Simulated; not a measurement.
# InAg2Tm, PBE: a self-consistent calculation at fixed positions

Program: an electronic-structure code (development build), plane waves with its own PAW datasets. The cell is strained, with displaced atoms. It was generated, and needn't be a real material.

## Input

Lengths are in Å, energies in eV and positions fractional. Keys for the starting density, mixing and convergence are left out.

```yaml
crystal:
  lattice:
    - [0.005225, 3.382749, 3.360185]
    - [3.370968, 0.013345, 3.352065]
    - [3.39482, 3.398481, -0.010507]
  atoms:
    - { symbol: In, position: [0.999474, 0.986298, 0.001384] }
    - { symbol: Ag, position: [0.241681, 0.259311, 0.237467] }
    - { symbol: Ag, position: [0.755559, 0.713943, 0.748754] }
    - { symbol: Tm, position: [0.470842, 0.517826, 0.487205] }
kpoints:
  mp_grid: { grid: [5, 5, 5], shift: [0.5, 0.5, 0.0] }
magnetization:
  spin_polarized: false
scf:
  occupations: { method: methfessel_paxton, width: 0.1524 }
  lower_state_search: "off"
hamiltonian:
  pseudopotentials: { kind: paw }
  xc: pbe
basis:
  ecutwfc: 420
```

## Result

- Free energy: -33690.9216 eV per cell, -8422.7304 eV per atom (its zero depends on the PAW datasets)
- Energy extrapolated to zero smearing: -33690.9212 eV per cell
- Valence electrons: 74
- k-points at the start of the run: 63
- Spin: not polarised

Electrons near each atom are the smooth valence density's integral over a sphere (radii in Å: In 1.40, Ag 1.40, Tm 1.40). The spheres may overlap, only waves up to 11 Å⁻¹ are summed, and the values aren't ionic charges.

| Atom | Electrons |
|---|---|
| In 1 | 11.57 |
| Ag 2 | 18.22 |
| Ag 3 | 18.20 |
| Tm 4 | 21.05 |

Long-wave Fourier components of the smooth valence density, as its integral over the cell times exp(-iG·r), in electrons:

| h k l | d, Å | Re | Im |
|---|---|---|---|
| 0 0 1 | 3.917 | -7.65 | -1.48 |
| 1 1 1 | 3.900 | -6.72 | -1.72 |
| 1 0 0 | 3.892 | -7.16 | -3.24 |
| 0 1 0 | 3.880 | -12.8 | 2.45 |
| 1 0 1 | 3.384 | -2.64 | 2.94 |
| 0 1 1 | 3.380 | -1.82 | -3.35 |
| 1 1 0 | 3.361 | -1.99 | -0.57 |
| 1 1 2 | 2.402 | 39.6 | 7.26 |
| 1 0 -1 | 2.390 | 40.1 | 0.75 |
| 0 1 -1 | 2.385 | 39.5 | -1.20 |
| 2 1 1 | 2.384 | 39.0 | 7.91 |
| 1 -1 0 | 2.381 | 39.0 | 1.93 |
| 1 2 1 | 2.377 | 38.9 | 5.90 |
| 0 1 2 | 2.046 | -5.81 | -0.03 |

This state isn't known to be the ground state.
